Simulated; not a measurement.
# MgPbLi2, PBE: a self-consistent calculation at fixed positions

Program: an electronic-structure code (development build), plane waves with its own PAW datasets. The cell matches entry 1522014 of the Crystallography Open Database, at 0.983 times its volume per atom.

## Input

Lengths are in Å, energies in eV and positions fractional. Keys for the starting density, mixing and convergence are left out.

```yaml
crystal:
  lattice:
    - [0.0, 3.371592, 3.371592]
    - [3.371592, 0.0, 3.371592]
    - [3.371592, 3.371592, 0.0]
  atoms:
    - { symbol: Mg, position: [0.0, 0.0, 0.0] }
    - { symbol: Pb, position: [0.5, 0.5, 0.5] }
    - { symbol: Li, position: [0.25, 0.25, 0.25] }
    - { symbol: Li, position: [0.75, 0.75, 0.75] }
kpoints:
  mp_grid: { grid: [5, 5, 5], shift: [0.0, 0.0, 0.0] }
magnetization:
  spin_polarized: false
scf:
  occupations: { method: fermi_dirac }
  lower_state_search: "off"
hamiltonian:
  pseudopotentials: { kind: paw }
  xc: pbe
basis:
  ecutwfc: 420
```

## Result

- Free energy: -14240.6070 eV per cell, -3560.1518 eV per atom (its zero depends on the PAW datasets)
- Energy extrapolated to zero smearing: -14240.5856 eV per cell
- Valence electrons: 30
- k-points at the start of the run: 10
- Spin: not polarised

Electrons near each atom are the smooth valence density's integral over a sphere (radii in Å: Mg 1.40, Pb 1.40, Li 1.40). The spheres may overlap, only waves up to 11 Å⁻¹ are summed, and the values aren't ionic charges.

| Atom | Electrons |
|---|---|
| Mg 1 | 8.83 |
| Pb 2 | 12.12 |
| Li 3 | 2.74 |
| Li 4 | 2.74 |

Long-wave Fourier components of the smooth valence density, as its integral over the cell times exp(-iG·r), in electrons:

| h k l | d, Å | Re | Im |
|---|---|---|---|
| 0 0 1 | 3.893 | -1.62 | 0.00 |
| 0 1 0 | 3.893 | -1.62 | 0.00 |
| 1 0 0 | 3.893 | -1.62 | 0.00 |
| 1 1 1 | 3.893 | -1.62 | 0.00 |
| 0 1 1 | 3.372 | 11.9 | 0.00 |
| 1 0 1 | 3.372 | 11.9 | 0.00 |
| 1 1 0 | 3.372 | 11.9 | 0.00 |
| 0 1 -1 | 2.384 | 15.1 | 0.00 |
| 1 0 -1 | 2.384 | 15.1 | 0.00 |
| 1 1 2 | 2.384 | 15.1 | 0.00 |
| 1 2 1 | 2.384 | 15.1 | 0.00 |
| 1 -1 0 | 2.384 | 15.1 | 0.00 |
| 2 1 1 | 2.384 | 15.1 | 0.00 |
| 0 1 2 | 2.033 | 1.50 | 0.00 |

This state isn't known to be the ground state.
